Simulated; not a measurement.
# Br7Zr4, a composed functional: a self-consistent calculation at fixed positions

Program: an electronic-structure code (development build), plane waves with its own PAW datasets. The cell is a crystal's, with a point defect. It was generated, and needn't be a real material.

## Input

Lengths are in Å, energies in eV and positions fractional. Keys for the starting density, mixing and convergence are left out.

```yaml
crystal:
  lattice:
    - [-8.528772, 4.349771, 4.269826]
    - [4.447364, 0.056857, 4.578925]
    - [4.434068, 4.618983, 0.070152]
  atoms:
    - { symbol: Br, position: [0.319991, 0.930746, 0.919943] }
    - { symbol: Br, position: [0.820486, 0.393837, 0.417892] }
    - { symbol: Br, position: [0.048082, 0.691406, 0.677303] }
    - { symbol: Br, position: [0.551438, 0.246242, 0.178419] }
    - { symbol: Br, position: [0.292538, 0.943541, 0.422089] }
    - { symbol: Br, position: [0.82761, 0.447477, 0.931746] }
    - { symbol: Br, position: [0.778693, 0.879552, 0.474158] }
    - { symbol: Zr, position: [0.979436, 0.024435, 0.944929] }
    - { symbol: Zr, position: [0.490427, 0.482163, 0.499429] }
    - { symbol: Zr, position: [0.134274, 0.382921, 0.331404] }
    - { symbol: Zr, position: [0.619513, 0.843975, 0.905322] }
kpoints:
  mp_grid: { grid: [2, 4, 4], shift: [0.0, 0.5, 0.0] }
magnetization:
  spin_polarized: false
scf:
  occupations: { method: fermi_dirac, width: 0.0173 }
  lower_state_search: "off"
hamiltonian:
  pseudopotentials: { kind: paw }
  xc: { exchange: r2scan, correlation: pbe }
basis:
  ecutwfc: 500
```

## Result

- Free energy: -36317.4094 eV per cell, -3301.5827 eV per atom (its zero depends on the PAW datasets)
- Energy extrapolated to zero smearing: -36317.4003 eV per cell
- Valence electrons: 97
- k-points at the start of the run: 16
- Spin: not polarised

Electrons near each atom are the smooth valence density's integral over a sphere (radii in Å: Br 1.40, Zr 1.40). The spheres may overlap, only waves up to 11 Å⁻¹ are summed, and the values aren't ionic charges.

| Atom | Electrons |
|---|---|
| Br 1 | 6.03 |
| Br 2 | 6.05 |
| Br 3 | 6.04 |
| Br 4 | 6.02 |
| Br 5 | 6.02 |
| Br 6 | 6.06 |
| Br 7 | 6.06 |
| Zr 8 | 9.56 |
| Zr 9 | 9.57 |
| Zr 10 | 9.55 |
| Zr 11 | 9.57 |

Long-wave Fourier components of the smooth valence density, as its integral over the cell times exp(-iG·r), in electrons:

| h k l | d, Å | Re | Im |
|---|---|---|---|
| 1 0 0 | 9.977 | 1.74 | 6.03 |
| 0 0 1 | 5.495 | -2.64 | -1.12 |
| 0 1 0 | 5.460 | 0.99 | 1.34 |
| 1 -1 -1 | 5.388 | -5.28 | 0.26 |
| 0 1 1 | 5.264 | 1.98 | 11.5 |
| 1 -1 0 | 5.173 | 2.46 | 0.22 |
| 1 0 -1 | 5.150 | 8.50 | 3.86 |
| 2 0 0 | 4.989 | 5.99 | -3.17 |
| 1 0 1 | 4.535 | -2.23 | 8.66 |
| 1 1 0 | 4.481 | -0.70 | -5.27 |
| 2 -1 -1 | 4.347 | 2.62 | 6.57 |
| 1 1 1 | 4.159 | 0.26 | -4.43 |
| 2 -1 0 | 4.039 | -6.43 | 7.38 |
| 2 0 -1 | 4.004 | 8.43 | -6.75 |

This state isn't known to be the ground state.
